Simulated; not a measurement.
# FeAl, r2SCAN: a self-consistent calculation at fixed positions

Program: an electronic-structure code (development build), plane waves with its own PAW datasets. The cell matches entry 1541193 of the Crystallography Open Database, at 1.021 times its volume per atom.

## Input

Lengths are in Å, energies in eV and positions fractional. Keys for the starting density, mixing and convergence are left out.

```yaml
crystal:
  lattice:
    - [2.92996, 0.0, 0.0]
    - [0.0, 2.92996, 0.0]
    - [0.0, 0.0, 2.92996]
  atoms:
    - { symbol: Fe, position: [0.5, 0.5, 0.5] }
    - { symbol: Al, position: [0.0, 0.0, 0.0] }
kpoints:
  mp_grid: { grid: [6, 6, 6], shift: [0.0, 0.0, 0.0] }
magnetization:
  spin_polarized: false
scf:
  occupations: { method: gaussian, width: 0.162 }
  lower_state_search: "off"
hamiltonian:
  pseudopotentials: { kind: paw }
  xc: r2scan
basis:
  ecutwfc: 500
```

## Result

- Free energy: -5026.3310 eV per cell, -2513.1655 eV per atom (its zero depends on the PAW datasets)
- Energy extrapolated to zero smearing: -5026.3066 eV per cell
- Valence electrons: 19
- k-points at the start of the run: 20
- Spin: not polarised

Electrons near each atom are the smooth valence density's integral over a sphere (radii in Å: Fe 1.40, Al 1.40). The spheres may overlap, only waves up to 11 Å⁻¹ are summed, and the values aren't ionic charges.

| Atom | Electrons |
|---|---|
| Fe 1 | 15.96 |
| Al 2 | 2.56 |

Long-wave Fourier components of the smooth valence density, as its integral over the cell times exp(-iG·r), in electrons:

| h k l | d, Å | Re | Im |
|---|---|---|---|
| 0 0 1 | 2.930 | -10.9 | 0.00 |
| 0 1 0 | 2.930 | -10.9 | 0.00 |
| 1 0 0 | 2.930 | -10.9 | 0.00 |
| 0 1 1 | 2.072 | 8.53 | 0.00 |
| 0 1 -1 | 2.072 | 8.53 | 0.00 |
| 1 0 1 | 2.072 | 8.53 | 0.00 |
| 1 0 -1 | 2.072 | 8.53 | 0.00 |
| 1 1 0 | 2.072 | 8.53 | 0.00 |
| 1 -1 0 | 2.072 | 8.53 | 0.00 |
| 1 1 1 | 1.692 | -7.15 | 0.00 |
| 1 1 -1 | 1.692 | -7.15 | 0.00 |
| 1 -1 1 | 1.692 | -7.15 | 0.00 |
| 1 -1 -1 | 1.692 | -7.15 | 0.00 |
| 0 0 2 | 1.465 | 5.61 | 0.00 |

This state isn't known to be the ground state.
